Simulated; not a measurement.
# VIr3, PBE with spin-orbit coupling: a self-consistent calculation at fixed positions

Program: an electronic-structure code (development build), plane waves with its own PAW datasets. The cell is strained, with displaced atoms. It was generated, and needn't be a real material.

## Input

Lengths are in Å, energies in eV and positions fractional. Keys for the starting density, mixing and convergence are left out.

```yaml
crystal:
  lattice:
    - [3.809926, 0.011747, 0.031684]
    - [0.011747, 3.859226, 0.00235]
    - [0.031684, 0.00235, 3.826589]
  atoms:
    - { symbol: V, position: [0.020288, 0.028166, 0.928713], spin: 2, spin_axis: [0.00828, 0.00061, 0.99997] }
    - { symbol: Ir, position: [0.981003, 0.496717, 0.514291], spin: 1, spin_axis: [0.00828, 0.00061, 0.99997] }
    - { symbol: Ir, position: [0.513544, 0.968706, 0.517592], spin: 1, spin_axis: [0.00828, 0.00061, 0.99997] }
    - { symbol: Ir, position: [0.473674, 0.474596, 0.916632], spin: 1, spin_axis: [0.00828, 0.00061, 0.99997] }
kpoints:
  mp_grid: { grid: [5, 5, 5], shift: [0.5, 0.0, 0.5] }
magnetization:
  noncollinear: true
  spin_orbit: true
scf:
  occupations: { method: fermi_dirac }
hamiltonian:
  pseudopotentials: { kind: paw_fr }
  xc: pbe
basis:
  ecutwfc: 420
```

## Result

- Free energy: -38814.3118 eV per cell, -9703.5779 eV per atom (its zero depends on the PAW datasets)
- Energy extrapolated to zero smearing: -38814.2764 eV per cell
- Valence electrons: 64
- k-points at the start of the run: 125
- Spin: spinor wavefunctions, with every site's spin moment under 0.01 μB

Electrons near each atom are the smooth valence density's integral over a sphere (radii in Å: V 1.40, Ir 1.40). The spheres may overlap, only waves up to 11 Å⁻¹ are summed, and the values aren't ionic charges.

| Atom | Electrons |
|---|---|
| V 1 | 12.80 |
| Ir 2 | 16.43 |
| Ir 3 | 16.41 |
| Ir 4 | 16.50 |

Long-wave Fourier components of the smooth valence density, as its integral over the cell times exp(-iG·r), in electrons:

| h k l | d, Å | Re | Im |
|---|---|---|---|
| 0 1 0 | 3.859 | -2.60 | -1.55 |
| 0 0 1 | 3.826 | -4.81 | 12.7 |
| 1 0 0 | 3.809 | -2.29 | -0.77 |
| 1 0 1 | 2.722 | 0.26 | -5.24 |
| 1 1 0 | 2.719 | -1.92 | -1.72 |
| 0 1 1 | 2.719 | 0.52 | -4.95 |
| 0 1 -1 | 2.716 | -1.75 | -3.12 |
| 1 -1 0 | 2.703 | -0.84 | 2.04 |
| 1 0 -1 | 2.678 | -1.67 | -2.73 |
| 1 1 1 | 2.230 | 24.3 | 6.36 |
| 1 -1 1 | 2.219 | 24.3 | 3.92 |
| 1 1 -1 | 2.204 | 24.1 | -2.63 |
| 1 -1 -1 | 2.196 | 24.6 | -5.61 |
| 0 2 0 | 1.930 | 20.2 | 2.04 |

This state isn't known to be the ground state.
